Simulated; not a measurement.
# Hf4Si4Pd3, a composed functional +U: a self-consistent calculation at fixed positions

Program: an electronic-structure code (development build), plane waves with its own PAW datasets. The cell is a crystal's, with a point defect. It was generated, and needn't be a real material.

## Input

Lengths are in Å, energies in eV and positions fractional. Keys for the starting density, mixing and convergence are left out.

```yaml
crystal:
  lattice:
    - [6.534835, 0.029846, -0.016911]
    - [0.017599, 3.874439, 0.010173]
    - [-0.019472, 0.019865, 7.453465]
  atoms:
    - { symbol: Hf, position: [0.028757, 0.235774, 0.188052] }
    - { symbol: Hf, position: [0.485936, 0.745299, 0.68846] }
    - { symbol: Hf, position: [0.532616, 0.228924, 0.308603] }
    - { symbol: Hf, position: [0.970703, 0.823139, 0.799231] }
    - { symbol: Si, position: [0.747159, 0.226834, 0.642681] }
    - { symbol: Si, position: [0.765031, 0.831103, 0.119744] }
    - { symbol: Si, position: [0.249772, 0.23877, 0.868764] }
    - { symbol: Si, position: [0.268799, 0.801286, 0.376626] }
    - { symbol: Pd, position: [0.12358, 0.301098, 0.551218] }
    - { symbol: Pd, position: [0.361747, 0.750894, 0.047672] }
    - { symbol: Pd, position: [0.704018, 0.192779, 0.957746] }
kpoints:
  mp_grid: { grid: [3, 5, 3], shift: [0.0, 0.5, 0.0] }
magnetization:
  spin_polarized: false
scf:
  occupations: { method: fermi_dirac }
  lower_state_search: "off"
hamiltonian:
  pseudopotentials: { kind: paw }
  xc: { exchange: { slater: 0.51, rpbe: 0.49 }, correlation: pbesol }
  hubbard:
    projectors: all-electron-ortho-atomic
    sites: [{ species: Pd, l: d, u_eff: 2.61 }]
basis:
  ecutwfc: 420
```

## Result

- Free energy: -85452.7920 eV per cell, -7768.4356 eV per atom (its zero depends on the PAW datasets)
- Energy extrapolated to zero smearing: -85452.7345 eV per cell
- Valence electrons: 174
- k-points at the start of the run: 23
- Spin: not polarised

Electrons near each atom are the smooth valence density's integral over a sphere (radii in Å: Hf 1.40, Si 1.40, Pd 1.40). The spheres may overlap, only waves up to 11 Å⁻¹ are summed, and the values aren't ionic charges.

| Atom | Electrons |
|---|---|
| Hf 1 | 24.08 |
| Hf 2 | 24.05 |
| Hf 3 | 24.04 |
| Hf 4 | 24.23 |
| Si 5 | 3.84 |
| Si 6 | 4.97 |
| Si 7 | 3.76 |
| Si 8 | 3.74 |
| Pd 9 | 17.59 |
| Pd 10 | 17.62 |
| Pd 11 | 18.13 |

Eigenvalues of the Hubbard occupation matrices (for one spin):

- Pd 9 4d: 0.91 0.91 0.94 0.94 0.95
- Pd 10 4d: 0.91 0.92 0.94 0.94 0.95
- Pd 11 4d: 0.92 0.92 0.93 0.94 0.95

Long-wave Fourier components of the smooth valence density, as its integral over the cell times exp(-iG·r), in electrons:

| h k l | d, Å | Re | Im |
|---|---|---|---|
| 0 0 1 | 7.453 | 15.1 | 5.67 |
| 1 0 0 | 6.535 | -3.81 | -5.42 |
| 1 0 -1 | 4.926 | 13.0 | 6.62 |
| 1 0 1 | 4.901 | 1.83 | 17.8 |
| 0 1 0 | 3.874 | 15.5 | -14.2 |
| 0 0 2 | 3.727 | -25.5 | -11.8 |
| 0 1 1 | 3.445 | -42.3 | 12.5 |
| 0 1 -1 | 3.430 | 64.2 | 6.84 |
| 1 1 0 | 3.346 | 15.3 | -6.44 |
| 1 -1 0 | 3.319 | -7.76 | 24.8 |
| 2 0 0 | 3.267 | 51.3 | -10.2 |
| 1 0 -2 | 3.244 | 15.2 | -2.34 |
| 1 0 2 | 3.230 | -22.5 | -10.9 |
| 1 1 1 | 3.055 | 22.4 | 7.42 |

This state isn't known to be the ground state.
